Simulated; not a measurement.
# Y3Ge3Mg3, PBE: a self-consistent calculation at fixed positions

Program: an electronic-structure code (development build), plane waves with its own PAW datasets. The cell is a known structure type with other elements put in, then strained and with its atoms displaced. It was generated, and needn't be a real material.

## Input

Lengths are in Å, energies in eV and positions fractional. Keys for the starting density, mixing and convergence are left out.

```yaml
crystal:
  lattice:
    - [3.545219, 6.171935, 0.004584]
    - [-3.568471, 6.18536, 0.012942]
    - [-0.005083, 0.006153, 4.341905]
  atoms:
    - { symbol: "Y", position: [0.582329, 0.415902, 0.485218] }
    - { symbol: "Y", position: [0.427353, 0.993831, 0.521442] }
    - { symbol: "Y", position: [0.001127, 0.572588, 0.504636] }
    - { symbol: Ge, position: [0.326895, 0.340617, 0.009538] }
    - { symbol: Ge, position: [0.656026, 0.682737, 0.99991] }
    - { symbol: Ge, position: [0.006417, 0.004305, 0.50023] }
    - { symbol: Mg, position: [0.238962, 0.748057, 0.994834] }
    - { symbol: Mg, position: [0.755223, 0.998661, 0.999564] }
    - { symbol: Mg, position: [0.003192, 0.239034, 0.985853] }
kpoints:
  mp_grid: { grid: [3, 3, 4], shift: [0.0, 0.0, 0.0] }
magnetization:
  spin_polarized: false
scf:
  occupations: { method: fermi_dirac }
  lower_state_search: "off"
hamiltonian:
  pseudopotentials: { kind: paw }
  xc: pbe
basis:
  ecutwfc: 420
```

## Result

- Free energy: -30207.5440 eV per cell, -3356.3938 eV per atom (its zero depends on the PAW datasets)
- Energy extrapolated to zero smearing: -30207.4386 eV per cell
- Valence electrons: 105
- k-points at the start of the run: 19
- Spin: not polarised

Electrons near each atom are the smooth valence density's integral over a sphere (radii in Å: Y 1.40, Ge 1.40, Mg 1.40). The spheres may overlap, only waves up to 11 Å⁻¹ are summed, and the values aren't ionic charges.

| Atom | Electrons |
|---|---|
| Y 1 | 8.91 |
| Y 2 | 8.93 |
| Y 3 | 8.90 |
| Ge 4 | 13.11 |
| Ge 5 | 13.10 |
| Ge 6 | 13.06 |
| Mg 7 | 9.08 |
| Mg 8 | 9.04 |
| Mg 9 | 9.07 |

Long-wave Fourier components of the smooth valence density, as its integral over the cell times exp(-iG·r), in electrons:

| h k l | d, Å | Re | Im |
|---|---|---|---|
| 1 1 0 | 6.179 | 2.32 | -0.01 |
| 0 1 0 | 6.175 | 3.29 | 0.42 |
| 1 0 0 | 6.155 | 2.73 | -0.95 |
| 0 0 1 | 4.342 | 14.1 | 0.88 |
| 1 2 0 | 3.570 | 16.7 | -0.17 |
| 2 1 0 | 3.559 | 18.3 | -4.12 |
| 0 1 1 | 3.558 | -8.40 | 2.92 |
| 1 1 1 | 3.557 | -7.00 | 0.79 |
| 1 -1 0 | 3.557 | 17.0 | 6.64 |
| 1 0 -1 | 3.549 | -8.68 | -1.51 |
| 1 1 -1 | 3.548 | -10.1 | 2.54 |
| 1 0 1 | 3.547 | -8.03 | 0.36 |
| 0 1 -1 | 3.546 | -7.34 | -0.30 |
| 2 2 0 | 3.089 | 4.73 | 0.18 |

This state isn't known to be the ground state.
